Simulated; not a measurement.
# Au2SrSi2, PBE: a self-consistent calculation at fixed positions

Program: an electronic-structure code (development build), plane waves with its own PAW datasets. The cell is strained, with displaced atoms. It was generated, and needn't be a real material.

## Input

Lengths are in Å, energies in eV and positions fractional. Keys for the starting density, mixing and convergence are left out.

```yaml
crystal:
  lattice:
    - [0.020372, 4.201372, 0.111376]
    - [4.247156, 0.020372, 0.032562]
    - [2.095986, 1.981655, -4.956965]
  atoms:
    - { symbol: Au, position: [0.740687, 0.253789, 0.493481] }
    - { symbol: Au, position: [0.238141, 0.761682, 0.510006] }
    - { symbol: Sr, position: [0.003349, 0.995333, 0.997819] }
    - { symbol: Si, position: [0.365788, 0.376505, 0.26023] }
    - { symbol: Si, position: [0.63902, 0.637188, 0.734077] }
kpoints:
  mp_grid: { grid: [5, 5, 4], shift: [0.5, 0.5, 0.0] }
magnetization:
  spin_polarized: false
scf:
  occupations: { method: gaussian, width: 0.0175 }
  lower_state_search: "off"
hamiltonian:
  pseudopotentials: { kind: paw }
  xc: pbe
basis:
  ecutwfc: 420
```

## Result

- Free energy: -31115.8896 eV per cell, -6223.1779 eV per atom (its zero depends on the PAW datasets)
- Energy extrapolated to zero smearing: -31115.8894 eV per cell
- Valence electrons: 56
- k-points at the start of the run: 51
- Spin: not polarised

Electrons near each atom are the smooth valence density's integral over a sphere (radii in Å: Au 1.40, Sr 1.40, Si 1.40). The spheres may overlap, only waves up to 11 Å⁻¹ are summed, and the values aren't ionic charges.

| Atom | Electrons |
|---|---|
| Au 1 | 18.26 |
| Au 2 | 18.26 |
| Sr 3 | 8.16 |
| Si 4 | 3.76 |
| Si 5 | 3.81 |

Long-wave Fourier components of the smooth valence density, as its integral over the cell times exp(-iG·r), in electrons:

| h k l | d, Å | Re | Im |
|---|---|---|---|
| 0 0 1 | 5.023 | -24.6 | 0.44 |
| 1 0 0 | 3.946 | 3.83 | -0.08 |
| 0 1 0 | 3.933 | 4.17 | 0.26 |
| 0 1 1 | 3.891 | 1.35 | 0.46 |
| 1 0 1 | 3.803 | 4.60 | 0.02 |
| 1 1 1 | 2.999 | -16.6 | -0.16 |
| 1 -1 0 | 2.972 | -16.4 | -2.85 |
| 1 0 -1 | 2.687 | 3.92 | -0.28 |
| 0 1 -1 | 2.649 | 5.55 | -0.03 |
| 1 1 0 | 2.631 | 24.3 | 0.41 |
| 0 1 2 | 2.611 | 7.43 | 0.02 |
| 1 -1 -1 | 2.588 | 23.5 | 2.30 |
| 1 0 2 | 2.554 | 2.65 | -0.05 |
| 1 -1 1 | 2.529 | 23.1 | 1.92 |

This state isn't known to be the ground state.
